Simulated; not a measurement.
# CsS, r2SCAN50: a self-consistent calculation at fixed positions

Program: an electronic-structure code (development build), plane waves with its own PAW datasets. The cell is a known structure type with other elements put in, at an estimated volume. It was generated, and needn't be a real material.

## Input

Lengths are in Å, energies in eV and positions fractional. Keys for the starting density, mixing and convergence are left out.

```yaml
crystal:
  lattice:
    - [0.0, 3.172677, 3.172677]
    - [3.172677, 0.0, 3.172677]
    - [3.172677, 3.172677, 0.0]
  atoms:
    - { symbol: Cs, position: [0.0, 0.0, 0.0] }
    - { symbol: S, position: [0.5, 0.5, 0.5] }
kpoints:
  mp_grid: { grid: [3, 3, 3], shift: [0, 0, 0] }
magnetization:
  spin_polarized: false
scf:
  occupations: { method: fermi_dirac, width: 0.0252 }
hamiltonian:
  pseudopotentials: { kind: paw }
  xc: r2scan50
basis:
  ecutwfc: 500
```

## Result

The hybrid ran on the mesh above. Its free energy and density were then corrected to a 5×5×5 mesh, by adding the change that an r2SCAN run showed between the two meshes.

- Free energy: -6591.2998 eV per cell, -3295.6499 eV per atom (its zero depends on the PAW datasets)
- Valence electrons: 15
- k-points at the start of the run: 4
- Spin: not polarised

Electrons near each atom are the smooth valence density's integral over a sphere (radii in Å: Cs 1.40, S 1.32). The spheres may overlap, only waves up to 11 Å⁻¹ are summed, and the values aren't ionic charges.

| Atom | Electrons |
|---|---|
| Cs 1 | 6.69 |
| S 2 | 5.14 |

Long-wave Fourier components of the smooth valence density, as its integral over the cell times exp(-iG·r), in electrons:

| h k l | d, Å | Re | Im |
|---|---|---|---|
| 0 0 1 | 3.663 | 0.65 | 0.00 |
| 0 1 0 | 3.663 | 0.65 | 0.00 |
| 1 0 0 | 3.663 | 0.65 | 0.00 |
| 1 1 1 | 3.663 | 0.65 | 0.00 |
| 0 1 1 | 3.173 | 6.22 | 0.00 |
| 1 0 1 | 3.173 | 6.22 | 0.00 |
| 1 1 0 | 3.173 | 6.22 | 0.00 |
| 0 1 -1 | 2.243 | 2.40 | 0.00 |
| 1 0 -1 | 2.243 | 2.40 | 0.00 |
| 1 1 2 | 2.243 | 2.40 | 0.00 |
| 1 2 1 | 2.243 | 2.40 | 0.00 |
| 1 -1 0 | 2.243 | 2.40 | 0.00 |
| 2 1 1 | 2.243 | 2.40 | 0.00 |
| 0 1 2 | 1.913 | -0.18 | 0.00 |

A later search on this cell and these settings reached a state 133 meV per atom lower, so the state above isn't the ground state.
